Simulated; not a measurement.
# Lu2N2, r2SCAN: a self-consistent calculation at fixed positions

Program: an electronic-structure code (development build), plane waves with its own PAW datasets. The cell is a slab in vacuum. It was generated, and needn't be a real material.

## Input

Lengths are in Å, energies in eV and positions fractional. Keys for the starting density, mixing and convergence are left out.

```yaml
crystal:
  lattice:
    - [3.492333, 0.0, 0.0]
    - [-1.688058, -2.898538, 0.0]
    - [0.0, 0.0, 21.15396578]
  atoms:
    - { symbol: Lu, position: [0.90651, 0.156834, 0.40181591] }
    - { symbol: Lu, position: [0.690262, 0.401156, 0.53979595] }
    - { symbol: "N", position: [0.22541, 0.728744, 0.46754177] }
    - { symbol: "N", position: [0.839663, 0.932689, 0.59818409] }
kpoints:
  mp_grid: { grid: [6, 6, 1], shift: [0.0, 0.5, 0.0] }
magnetization:
  spin_polarized: false
scf:
  occupations: { method: fermi_dirac }
  lower_state_search: "off"
hamiltonian:
  pseudopotentials: { kind: paw }
  xc: r2scan
efield:
  axis: 3
  dipole_correction: true
  amplitude: -0.123
basis:
  ecutwfc: 500
```

## Result

- Free energy: -30258.1629 eV per cell, -7564.5407 eV per atom (its zero depends on the PAW datasets)
- Energy extrapolated to zero smearing: -30258.0941 eV per cell
- Valence electrons: 60
- k-points at the start of the run: 18
- Spin: not polarised

Electrons near each atom are the smooth valence density's integral over a sphere (radii in Å: Lu 1.40, N 1.02). The spheres may overlap, only waves up to 11 Å⁻¹ are summed, and the values aren't ionic charges.

| Atom | Electrons |
|---|---|
| Lu 1 | 22.93 |
| Lu 2 | 23.27 |
| N 3 | 4.85 |
| N 4 | 4.62 |

Long-wave Fourier components of the smooth valence density, as its integral over the cell times exp(-iG·r), in electrons:

| h k l | d, Å | Re | Im |
|---|---|---|---|
| 0 0 1 | 21.154 | -53.1 | -6.25 |
| 0 0 2 | 10.577 | 35.1 | 8.39 |
| 0 0 3 | 7.051 | -13.0 | -4.57 |
| 0 0 4 | 5.288 | -5.52 | -4.11 |
| 0 0 5 | 4.231 | 15.7 | 14.5 |
| 0 0 6 | 3.526 | -16.5 | -22.9 |
| 0 0 7 | 3.022 | 10.6 | 26.4 |
| 1 0 0 | 3.018 | 10.3 | 25.1 |
| 1 0 1 | 2.988 | -8.37 | -31.1 |
| 1 0 -1 | 2.988 | -6.67 | -13.4 |
| 1 -1 0 | 2.965 | -4.91 | 2.18 |
| 1 -1 1 | 2.936 | 18.0 | 2.03 |
| 1 -1 -1 | 2.936 | -7.59 | -0.53 |
| 1 0 2 | 2.902 | 3.08 | 29.5 |

This state isn't known to be the ground state.
